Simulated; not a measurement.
# Te4K3RbMn2, r2SCAN: a self-consistent calculation at fixed positions

Program: an electronic-structure code (development build), plane waves with its own PAW datasets. The cell is a crystal's, with a point defect. It was generated, and needn't be a real material.

## Input

Lengths are in Å, energies in eV and positions fractional. Keys for the starting density, mixing and convergence are left out.

```yaml
crystal:
  lattice:
    - [-0.082383, -0.101174, 6.816633]
    - [7.613489, -0.008707, -0.089634]
    - [3.839724, 7.281153, -3.55695]
  atoms:
    - { symbol: Te, position: [0.881529, 0.318692, 0.786943] }
    - { symbol: Te, position: [0.100944, 0.720709, 0.21163] }
    - { symbol: Te, position: [0.610929, 0.087266, 0.21969] }
    - { symbol: Te, position: [0.386833, 0.901553, 0.780175] }
    - { symbol: K, position: [0.147223, 0.17233, 0.297185] }
    - { symbol: Rb, position: [0.862495, 0.842823, 0.707046] }
    - { symbol: K, position: [0.359568, 0.462822, 0.736607] }
    - { symbol: K, position: [0.652474, 0.50337, 0.29111] }
    - { symbol: Mn, position: [0.279215, 0.001287, 0.999427] }
    - { symbol: Mn, position: [0.720019, 0.021164, 0.008848] }
kpoints:
  mp_grid: { grid: [3, 3, 3], shift: [0.5, 0.0, 0.5] }
magnetization:
  spin_polarized: false
scf:
  occupations: { method: fermi_dirac, width: 0.016 }
  lower_state_search: "off"
hamiltonian:
  pseudopotentials: { kind: paw }
  xc: r2scan
basis:
  ecutwfc: 500
```

## Result

- Free energy: -43695.6678 eV per cell, -4369.5668 eV per atom (its zero depends on the PAW datasets)
- Energy extrapolated to zero smearing: -43695.6676 eV per cell
- Valence electrons: 130
- k-points at the start of the run: 14
- Spin: not polarised

Electrons near each atom are the smooth valence density's integral over a sphere (radii in Å: Te 1.40, K 1.40, Rb 1.40, Mn 1.40). The spheres may overlap, only waves up to 11 Å⁻¹ are summed, and the values aren't ionic charges.

| Atom | Electrons |
|---|---|
| Te 1 | 14.12 |
| Te 2 | 14.12 |
| Te 3 | 14.24 |
| Te 4 | 14.16 |
| K 5 | 7.82 |
| Rb 6 | 7.48 |
| K 7 | 7.82 |
| K 8 | 7.81 |
| Mn 9 | 14.12 |
| Mn 10 | 14.16 |

Long-wave Fourier components of the smooth valence density, as its integral over the cell times exp(-iG·r), in electrons:

| h k l | d, Å | Re | Im |
|---|---|---|---|
| 0 0 1 | 7.233 | 33.2 | -0.54 |
| 0 1 0 | 6.744 | 35.2 | -2.22 |
| 0 1 1 | 6.728 | 30.6 | -5.04 |
| 1 0 -1 | 6.234 | -7.00 | 0.47 |
| 1 0 0 | 6.095 | -4.60 | 0.80 |
| 1 -1 -1 | 5.138 | -4.01 | 0.82 |
| 1 1 0 | 5.017 | 1.39 | -0.39 |
| 1 -1 -2 | 4.229 | 16.6 | 1.38 |
| 1 1 -1 | 4.168 | -25.3 | 1.28 |
| 1 -1 0 | 4.149 | -28.6 | -4.36 |
| 0 1 -1 | 4.078 | 25.7 | 2.79 |
| 1 1 1 | 4.078 | 20.7 | 1.06 |
| 0 1 2 | 4.068 | 28.4 | -5.85 |
| 1 0 -2 | 3.991 | -5.03 | 0.96 |

This state isn't known to be the ground state.
